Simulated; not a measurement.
# HgO2Rb2, BLYP: a self-consistent calculation at fixed positions

Program: an electronic-structure code (development build), plane waves with its own PAW datasets. The cell is strained, with displaced atoms. It was generated, and needn't be a real material.

## Input

Lengths are in Å, energies in eV and positions fractional. Keys for the starting density, mixing and convergence are left out.

```yaml
crystal:
  lattice:
    - [0.021128, 4.136955, 0.008486]
    - [4.124763, 0.021128, -0.009877]
    - [2.089936, 2.064445, -6.980728]
  atoms:
    - { symbol: Hg, position: [0.988095, 0.992058, 0.002486] }
    - { symbol: O, position: [0.1342, 0.177013, 0.71006] }
    - { symbol: O, position: [0.793936, 0.896288, 0.290146] }
    - { symbol: Rb, position: [0.311715, 0.370859, 0.355668] }
    - { symbol: Rb, position: [0.630745, 0.688178, 0.678519] }
kpoints:
  mp_grid: { grid: [5, 5, 3], shift: [0.0, 0.5, 0.5] }
magnetization:
  spin_polarized: false
scf:
  occupations: { method: fermi_dirac }
  lower_state_search: "off"
hamiltonian:
  pseudopotentials: { kind: paw }
  xc: blyp
basis:
  ecutwfc: 420
```

## Result

- Free energy: -21539.1646 eV per cell, -4307.8329 eV per atom (its zero depends on the PAW datasets)
- Energy extrapolated to zero smearing: -21539.1646 eV per cell
- Valence electrons: 50
- k-points at the start of the run: 38
- Spin: not polarised

Electrons near each atom are the smooth valence density's integral over a sphere (radii in Å: Hg 1.40, O 0.95, Rb 1.40). The spheres may overlap, only waves up to 11 Å⁻¹ are summed, and the values aren't ionic charges.

| Atom | Electrons |
|---|---|
| Hg 1 | 18.72 |
| O 2 | 5.57 |
| O 3 | 5.56 |
| Rb 4 | 7.52 |
| Rb 5 | 7.50 |

Long-wave Fourier components of the smooth valence density, as the integral over the cell of the density times exp(-iG·r), in electrons:

| h k l | d, Å | Re | Im |
|---|---|---|---|
| 0 0 1 | 6.980 | 7.15 | 0.56 |
| 1 0 0 | 3.971 | 14.0 | 1.15 |
| 1 0 1 | 3.962 | 17.6 | 2.25 |
| 0 1 1 | 3.961 | 16.4 | 0.49 |
| 0 1 0 | 3.950 | 15.5 | 0.33 |
| 0 0 2 | 3.490 | 0.65 | 0.53 |
| 1 0 -1 | 3.098 | 12.3 | 1.60 |
| 0 1 2 | 3.094 | 12.3 | -1.13 |
| 1 0 2 | 3.085 | 13.7 | -1.47 |
| 0 1 -1 | 3.079 | 13.2 | 2.07 |
| 1 1 1 | 2.936 | 29.0 | 0.39 |
| 1 -1 0 | 2.906 | 27.4 | 6.96 |
| 1 1 2 | 2.707 | 5.77 | 2.07 |
| 1 1 0 | 2.706 | 5.11 | 1.42 |

This state isn't known to be the ground state.
